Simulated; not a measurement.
# SeMn, r2SCANh: a self-consistent calculation at fixed positions

Program: an electronic-structure code (development build), plane waves with its own PAW datasets. The cell is a known structure type with other elements put in, then strained and with its atoms displaced. It was generated, and needn't be a real material.

## Input

Lengths are in Å, energies in eV and positions fractional. Keys for the starting density, mixing and convergence are left out.

```yaml
crystal:
  lattice:
    - [3.42203, 0.006681, -0.001101]
    - [-1.705229, 2.953451, 0.002317]
    - [-0.001052, 0.001948, 3.249574]
  atoms:
    - { symbol: Se, position: [0.333593, 0.667055, 0.511217] }
    - { symbol: Mn, position: [0.000609, 0.996758, 0.011301], spin: 4.5 }
kpoints:
  mp_grid: { grid: [6, 6, 6], shift: [0, 0, 0] }
magnetization:
  spin_polarized: true
scf:
  occupations: { method: cold, width: 0.1157 }
hamiltonian:
  pseudopotentials: { kind: paw }
  xc: r2scanh
basis:
  ecutwfc: 500
```

## Result

- Free energy: -9382.1529 eV per cell, -4691.0765 eV per atom (its zero depends on the PAW datasets)
- Energy extrapolated to zero smearing: -9382.1532 eV per cell
- Valence electrons: 31
- k-points at the start of the run: 112
- Spin: collinear
- Total spin moment of the cell: about 4.7 μB

Electrons near each atom are the smooth valence density's integral over a sphere (radii in Å: Se 1.40, Mn 1.40). The spheres may overlap, only waves up to 11 Å⁻¹ are summed, and the values aren't ionic charges. The spin moments are the program's own, from other spheres that don't overlap.

| Atom | Electrons | Spin moment, μB |
|---|---|---|
| Se 1 | 15.45 | 0.13 |
| Mn 2 | 14.28 | 4.24 |

Long-wave Fourier components of the smooth valence density, as the integral over the cell of the density times exp(-iG·r), in electrons:

| h k l | d, Å | Re | Im |
|---|---|---|---|
| 0 0 1 | 3.250 | -0.77 | 0.05 |
| 1 0 0 | 2.967 | 4.85 | -9.46 |
| 1 -1 0 | 2.957 | 4.84 | 9.16 |
| 0 1 0 | 2.957 | 4.87 | 9.63 |
| 1 0 1 | 2.191 | 13.0 | 6.41 |
| 1 0 -1 | 2.191 | 12.0 | 8.18 |
| 0 1 1 | 2.188 | 11.9 | -8.05 |
| 1 -1 -1 | 2.188 | 13.0 | -6.64 |
| 1 -1 1 | 2.186 | 11.9 | -8.39 |
| 0 1 -1 | 2.186 | 12.9 | -6.27 |
| 2 -1 0 | 1.711 | 12.9 | -0.18 |
| 1 1 0 | 1.711 | 12.9 | 0.08 |
| 1 -2 0 | 1.705 | 12.9 | -0.26 |
| 0 0 2 | 1.625 | 11.9 | -1.70 |

This state isn't known to be the ground state.
